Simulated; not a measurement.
# O2HgRb2, PBE: a self-consistent calculation at fixed positions

Program: an electronic-structure code (development build), plane waves with its own PAW datasets. The cell is a known structure type with other elements put in, then strained and with its atoms displaced. It was generated, and needn't be a real material.

## Input

Lengths are in Å, energies in eV and positions fractional. Keys for the starting density, mixing and convergence are left out.

```yaml
crystal:
  lattice:
    - [-0.003211, 4.211803, 0.025518]
    - [4.281501, -0.003211, 0.015229]
    - [2.113745, 2.061737, -7.109042]
  atoms:
    - { symbol: O, position: [0.111509, 0.128589, 0.73617] }
    - { symbol: O, position: [0.858338, 0.85961, 0.265457] }
    - { symbol: Hg, position: [0.982079, 0.012849, 0.001469] }
    - { symbol: Rb, position: [0.328818, 0.322602, 0.322798] }
    - { symbol: Rb, position: [0.64173, 0.647984, 0.691355] }
kpoints:
  mp_grid: { grid: [5, 5, 3], shift: [0.0, 0.5, 0.0] }
magnetization:
  spin_polarized: false
scf:
  occupations: { method: fermi_dirac }
  lower_state_search: "off"
hamiltonian:
  pseudopotentials: { kind: paw }
  xc: pbe
basis:
  ecutwfc: 420
```

## Result

- Free energy: -21483.0327 eV per cell, -4296.6065 eV per atom (its zero depends on the PAW datasets)
- Energy extrapolated to zero smearing: -21483.0327 eV per cell
- Valence electrons: 50
- k-points at the start of the run: 38
- Spin: not polarised

Electrons near each atom are the smooth valence density's integral over a sphere (radii in Å: O 0.95, Hg 1.40, Rb 1.40). The spheres may overlap, only waves up to 11 Å⁻¹ are summed, and the values aren't ionic charges.

| Atom | Electrons |
|---|---|
| O 1 | 5.63 |
| O 2 | 5.63 |
| Hg 3 | 19.13 |
| Rb 4 | 7.47 |
| Rb 5 | 7.47 |

Long-wave Fourier components of the smooth valence density, as the integral over the cell of the density times exp(-iG·r), in electrons:

| h k l | d, Å | Re | Im |
|---|---|---|---|
| 0 0 1 | 7.129 | 10.9 | 0.11 |
| 0 1 0 | 4.109 | 16.4 | -1.53 |
| 0 1 1 | 4.093 | 15.9 | -1.45 |
| 1 0 0 | 4.052 | 16.2 | 1.82 |
| 1 0 1 | 4.026 | 15.8 | 1.88 |
| 0 0 2 | 3.564 | -2.89 | 0.46 |
| 0 1 -1 | 3.192 | 14.2 | -0.05 |
| 1 0 -1 | 3.171 | 14.4 | 2.06 |
| 0 1 2 | 3.170 | 14.3 | -1.47 |
| 1 0 2 | 3.133 | 13.9 | 0.60 |
| 1 -1 0 | 3.005 | 29.6 | 2.92 |
| 1 1 1 | 3.000 | 29.6 | 2.58 |
| 1 1 0 | 2.779 | 7.83 | -0.30 |
| 1 -1 -1 | 2.772 | 8.18 | 2.18 |

This state isn't known to be the ground state.
